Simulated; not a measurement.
# Au4F4O4, PBE: a self-consistent calculation at fixed positions

Program: an electronic-structure code (development build), plane waves with its own PAW datasets. The cell is a known structure type with other elements put in, then strained and with its atoms displaced. It was generated, and needn't be a real material.

## Input

Lengths are in Å, energies in eV and positions fractional. Keys for the starting density, mixing and convergence are left out.

```yaml
crystal:
  lattice:
    - [5.242632, -0.002065, -0.002181]
    - [-0.002057, 5.222764, 0.003367]
    - [-0.899357, 0.003737, 5.251762]
  atoms:
    - { symbol: Au, position: [0.287787, 0.015852, 0.221891] }
    - { symbol: Au, position: [0.684667, 0.505075, 0.293408] }
    - { symbol: Au, position: [0.68848, 0.977867, 0.788715] }
    - { symbol: Au, position: [0.337203, 0.456125, 0.71852] }
    - { symbol: F, position: [0.44215, 0.761909, 0.493144] }
    - { symbol: F, position: [0.556793, 0.251495, 0.008515] }
    - { symbol: F, position: [0.55008, 0.250508, 0.509314] }
    - { symbol: F, position: [0.440319, 0.729494, 0.988573] }
    - { symbol: O, position: [0.065651, 0.343576, 0.355193] }
    - { symbol: O, position: [0.95974, 0.817463, 0.17488] }
    - { symbol: O, position: [0.944977, 0.686149, 0.670767] }
    - { symbol: O, position: [0.048582, 0.174653, 0.850847] }
kpoints:
  mp_grid: { grid: [4, 4, 4], shift: [0.5, 0.0, 0.0] }
magnetization:
  spin_polarized: false
scf:
  occupations: { method: fermi_dirac }
  lower_state_search: "off"
hamiltonian:
  pseudopotentials: { kind: paw }
  xc: pbe
basis:
  ecutwfc: 420
```

## Result

- Free energy: -58073.5256 eV per cell, -4839.4605 eV per atom (its zero depends on the PAW datasets)
- Energy extrapolated to zero smearing: -58073.3934 eV per cell
- Valence electrons: 128
- k-points at the start of the run: 32
- Spin: not polarised

Electrons near each atom are the smooth valence density's integral over a sphere (radii in Å: Au 1.40, F 0.96, O 0.95). The spheres may overlap, only waves up to 11 Å⁻¹ are summed, and the values aren't ionic charges.

| Atom | Electrons |
|---|---|
| Au 1 | 17.93 |
| Au 2 | 17.97 |
| Au 3 | 17.92 |
| Au 4 | 18.03 |
| F 5 | 6.79 |
| F 6 | 6.82 |
| F 7 | 6.86 |
| F 8 | 6.77 |
| O 9 | 5.41 |
| O 10 | 5.43 |
| O 11 | 5.34 |
| O 12 | 5.40 |

Long-wave Fourier components of the smooth valence density, as its integral over the cell times exp(-iG·r), in electrons:

| h k l | d, Å | Re | Im |
|---|---|---|---|
| 0 0 1 | 5.251 | -1.02 | 0.35 |
| 0 1 0 | 5.223 | -0.53 | -2.60 |
| 1 0 0 | 5.167 | -27.3 | -0.74 |
| 1 0 -1 | 4.041 | 3.73 | 3.75 |
| 0 1 1 | 3.705 | 16.4 | 1.02 |
| 0 1 -1 | 3.701 | 14.2 | 0.17 |
| 1 -1 0 | 3.674 | 8.15 | -3.72 |
| 1 1 0 | 3.672 | 0.05 | 0.61 |
| 1 0 1 | 3.406 | -1.24 | -3.57 |
| 1 -1 -1 | 3.198 | 40.8 | -0.73 |
| 1 1 -1 | 3.194 | 43.0 | 3.68 |
| 1 1 1 | 2.854 | -35.7 | -1.63 |
| 1 -1 1 | 2.853 | -36.4 | 4.70 |
| 0 0 2 | 2.626 | -23.6 | 3.70 |

This state isn't known to be the ground state.
